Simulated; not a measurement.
# Pd4Sb4, PBE: a self-consistent calculation at fixed positions

Program: an electronic-structure code (development build), plane waves with its own PAW datasets. The cell is strained, with displaced atoms. It was generated, and needn't be a real material.

## Input

Lengths are in Å, energies in eV and positions fractional. Keys for the starting density, mixing and convergence are left out.

```yaml
crystal:
  lattice:
    - [2.034979, 3.518066, -5.549185]
    - [-2.048419, 3.569376, 0.027499]
    - [2.053726, 3.615989, 5.617852]
  atoms:
    - { symbol: Pd, position: [0.972933, 0.040318, 0.985784] }
    - { symbol: Pd, position: [0.500156, 0.006621, 0.515622] }
    - { symbol: Pd, position: [0.269157, 0.009852, 0.736733] }
    - { symbol: Pd, position: [0.774551, 0.000832, 0.262908] }
    - { symbol: Sb, position: [0.05205, 0.298065, 0.308043] }
    - { symbol: Sb, position: [0.544721, 0.333662, 0.785632] }
    - { symbol: Sb, position: [0.456179, 0.663213, 0.202468] }
    - { symbol: Sb, position: [0.967469, 0.640859, 0.704188] }
kpoints:
  mp_grid: { grid: [3, 5, 3], shift: [0.5, 0.5, 0.0] }
magnetization:
  spin_polarized: false
scf:
  occupations: { method: cold, width: 0.0173 }
  lower_state_search: "off"
hamiltonian:
  pseudopotentials: { kind: paw }
  xc: pbe
basis:
  ecutwfc: 420
```

## Result

- Free energy: -53831.9003 eV per cell, -6728.9875 eV per atom (its zero depends on the PAW datasets)
- Energy extrapolated to zero smearing: -53831.9002 eV per cell
- Valence electrons: 132
- k-points at the start of the run: 23
- Spin: not polarised

Electrons near each atom are the smooth valence density's integral over a sphere (radii in Å: Pd 1.40, Sb 1.40). The spheres may overlap, only waves up to 11 Å⁻¹ are summed, and the values aren't ionic charges.

| Atom | Electrons |
|---|---|
| Pd 1 | 17.45 |
| Pd 2 | 17.53 |
| Pd 3 | 17.57 |
| Pd 4 | 17.48 |
| Sb 5 | 13.18 |
| Sb 6 | 13.23 |
| Sb 7 | 13.05 |
| Sb 8 | 13.13 |

Long-wave Fourier components of the smooth valence density, as its integral over the cell times exp(-iG·r), in electrons:

| h k l | d, Å | Re | Im |
|---|---|---|---|
| 0 0 1 | 6.021 | -4.20 | 3.55 |
| 1 0 0 | 5.958 | 0.34 | 1.22 |
| 1 0 -1 | 5.583 | -0.84 | 7.15 |
| 0 1 1 | 3.878 | -1.03 | -1.79 |
| 1 1 0 | 3.845 | 0.58 | -2.28 |
| 1 1 1 | 3.568 | 33.0 | -7.52 |
| 0 1 0 | 3.552 | 32.3 | -6.64 |
| 1 0 1 | 3.548 | 30.0 | -0.69 |
| 1 0 -2 | 3.312 | 4.71 | -4.76 |
| 2 0 -1 | 3.280 | -0.84 | 1.47 |
| 0 1 2 | 3.030 | 31.4 | 0.24 |
| 0 0 2 | 3.010 | -29.4 | -0.30 |
| 1 -1 -1 | 3.005 | -30.6 | 11.9 |
| 1 1 -1 | 2.989 | 31.0 | 4.82 |

This state isn't known to be the ground state.
